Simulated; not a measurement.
# C2Co4H4Tm2, r2SCAN: a self-consistent calculation at fixed positions

Program: an electronic-structure code (development build), plane waves with its own PAW datasets. The cell is a known structure type with other elements put in, at an estimated volume. It was generated, and needn't be a real material.

## Input

Lengths are in Å, energies in eV and positions fractional. Keys for the starting density, mixing and convergence are left out.

```yaml
crystal:
  lattice:
    - [0.0, 3.62992982, 0.0]
    - [3.62992982, 0.0, 0.0]
    - [3.62993082, 3.62993082, -9.61180414]
  atoms:
    - { symbol: C, position: [0.0, 0.0, 0.0] }
    - { symbol: C, position: [0.0, 0.0, 0.5] }
    - { symbol: Co, position: [0.75, 0.25, 0.25], spin: 3.0 }
    - { symbol: Co, position: [0.75, 0.25, 0.75], spin: -3.0 }
    - { symbol: Co, position: [0.25, 0.75, 0.25], spin: 3.0 }
    - { symbol: Co, position: [0.25, 0.75, 0.75], spin: -3.0 }
    - { symbol: H, position: [0.14772, 0.14772, 0.35228] }
    - { symbol: H, position: [0.14772, 0.14772, 0.85228] }
    - { symbol: H, position: [0.85228, 0.85228, 0.14772] }
    - { symbol: H, position: [0.85228, 0.85228, 0.64772] }
    - { symbol: Tm, position: [0.5, 0.5, 0.0], spin: 2.0 }
    - { symbol: Tm, position: [0.5, 0.5, 0.5], spin: -2.0 }
kpoints:
  mp_grid: { grid: [5, 5, 2], shift: [0.5, 0.5, 0.0] }
magnetization:
  spin_polarized: true
scf:
  occupations: { method: fermi_dirac }
hamiltonian:
  pseudopotentials: { kind: paw }
  xc: r2scan
basis:
  ecutwfc: 500
```

## Result

- Free energy: -46932.2726 eV per cell, -3911.0227 eV per atom (its zero depends on the PAW datasets)
- Energy extrapolated to zero smearing: -46932.1995 eV per cell
- Valence electrons: 126
- k-points at the start of the run: 18
- Spin: collinear
- Total spin moment of the cell: about 0.0 μB

Electrons near each atom are the smooth valence density's integral over a sphere (radii in Å: C 1.06, Co 1.39, H 0.66, Tm 1.40). The spheres may overlap, only waves up to 11 Å⁻¹ are summed, and the values aren't ionic charges. The spin moments are the program's own, from other spheres that don't overlap.

| Atom | Electrons | Spin moment, μB |
|---|---|---|
| C 1 | 3.61 | 0.04 |
| C 2 | 3.61 | -0.04 |
| Co 3 | 16.52 | 1.64 |
| Co 4 | 16.52 | -1.64 |
| Co 5 | 16.52 | 1.64 |
| Co 6 | 16.52 | -1.64 |
| H 7 | 0.61 | -0.01 |
| H 8 | 0.61 | 0.01 |
| H 9 | 0.63 | -0.01 |
| H 10 | 0.63 | 0.01 |
| Tm 11 | 20.83 | 1.79 |
| Tm 12 | 20.83 | -1.79 |

Long-wave Fourier components of the smooth valence density, as its integral over the cell times exp(-iG·r), in electrons:

| h k l | d, Å | Re | Im |
|---|---|---|---|
| 0 0 2 | 4.806 | -15.3 | -0.02 |
| 0 1 2 | 3.396 | -26.5 | 0.03 |
| 1 0 0 | 3.396 | -26.5 | -0.03 |
| 1 0 2 | 3.396 | -26.5 | 0.03 |
| 0 1 0 | 3.396 | -26.5 | -0.03 |
| 1 1 2 | 2.567 | -11.9 | 0.00 |
| 1 -1 0 | 2.567 | -11.8 | 0.00 |
| 0 0 4 | 2.403 | 73.5 | -0.03 |
| 0 1 4 | 2.402 | -25.2 | 0.02 |
| 1 0 4 | 2.402 | -25.2 | 0.02 |
| 1 0 -2 | 2.402 | -25.2 | -0.02 |
| 0 1 -2 | 2.402 | -25.2 | -0.02 |
| 1 1 4 | 2.264 | 70.4 | 0.02 |
| 1 -1 -2 | 2.264 | 70.4 | -0.02 |

A later search on this cell and these settings reached a state 5.4 meV per atom lower, so the state above isn't the ground state. An open f shell has many self-consistent states, and a run often ends in a higher one.
